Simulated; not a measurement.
# CaO2H2, r2SCAN: a self-consistent calculation at fixed positions

Program: an electronic-structure code (development build), plane waves with its own PAW datasets. The cell is strained, with displaced atoms. It was generated, and needn't be a real material.

## Input

Lengths are in Å, energies in eV and positions fractional. Keys for the starting density, mixing and convergence are left out.

```yaml
crystal:
  lattice:
    - [1.910967, 3.163697, -0.060053]
    - [-1.842395, 3.124107, 0.011319]
    - [-0.097124, -0.038288, 5.025871]
  atoms:
    - { symbol: Ca, position: [0.01022, 0.00911, 0.001919] }
    - { symbol: O, position: [0.325752, 0.329778, 0.231501] }
    - { symbol: O, position: [0.650322, 0.660731, 0.772555] }
    - { symbol: H, position: [0.32349, 0.361273, 0.430171] }
    - { symbol: H, position: [0.655619, 0.672914, 0.573448] }
kpoints:
  mp_grid: { grid: [6, 6, 4], shift: [0.5, 0.0, 0.0] }
magnetization:
  spin_polarized: false
scf:
  occupations: { method: fermi_dirac, width: 0.0315 }
  lower_state_search: "off"
hamiltonian:
  pseudopotentials: { kind: paw }
  xc: r2scan
basis:
  ecutwfc: 500
```

## Result

- Free energy: -2995.4236 eV per cell, -599.0847 eV per atom (its zero depends on the PAW datasets)
- Energy extrapolated to zero smearing: -2995.4236 eV per cell
- Valence electrons: 24
- k-points at the start of the run: 72
- Spin: not polarised

Electrons near each atom are the smooth valence density's integral over a sphere (radii in Å: Ca 1.40, O 0.95, H 0.66). The spheres may overlap, only waves up to 11 Å⁻¹ are summed, and the values aren't ionic charges.

| Atom | Electrons |
|---|---|
| Ca 1 | 8.48 |
| O 2 | 5.82 |
| O 3 | 5.82 |
| H 4 | 0.96 |
| H 5 | 0.97 |

Long-wave Fourier components of the smooth valence density, as the integral over the cell of the density times exp(-iG·r), in electrons:

| h k l | d, Å | Re | Im |
|---|---|---|---|
| 0 0 1 | 5.023 | 7.84 | -0.09 |
| 1 0 0 | 3.251 | 0.41 | -0.80 |
| 0 1 0 | 3.192 | 0.48 | -0.42 |
| 1 1 0 | 3.143 | 0.93 | -1.15 |
| 1 0 -1 | 2.781 | 12.9 | 0.39 |
| 0 1 1 | 2.725 | -2.59 | -0.50 |
| 1 1 -1 | 2.682 | -2.76 | -1.48 |
| 1 0 1 | 2.680 | -2.52 | -0.87 |
| 0 1 -1 | 2.664 | 12.5 | -0.01 |
| 1 1 1 | 2.647 | 12.5 | -0.06 |
| 0 0 2 | 2.511 | -2.54 | 0.07 |
| 1 0 -2 | 2.028 | 7.55 | 0.25 |
| 0 1 2 | 1.998 | 5.48 | -0.30 |
| 1 1 -2 | 1.976 | 5.21 | -0.16 |

This state isn't known to be the ground state.
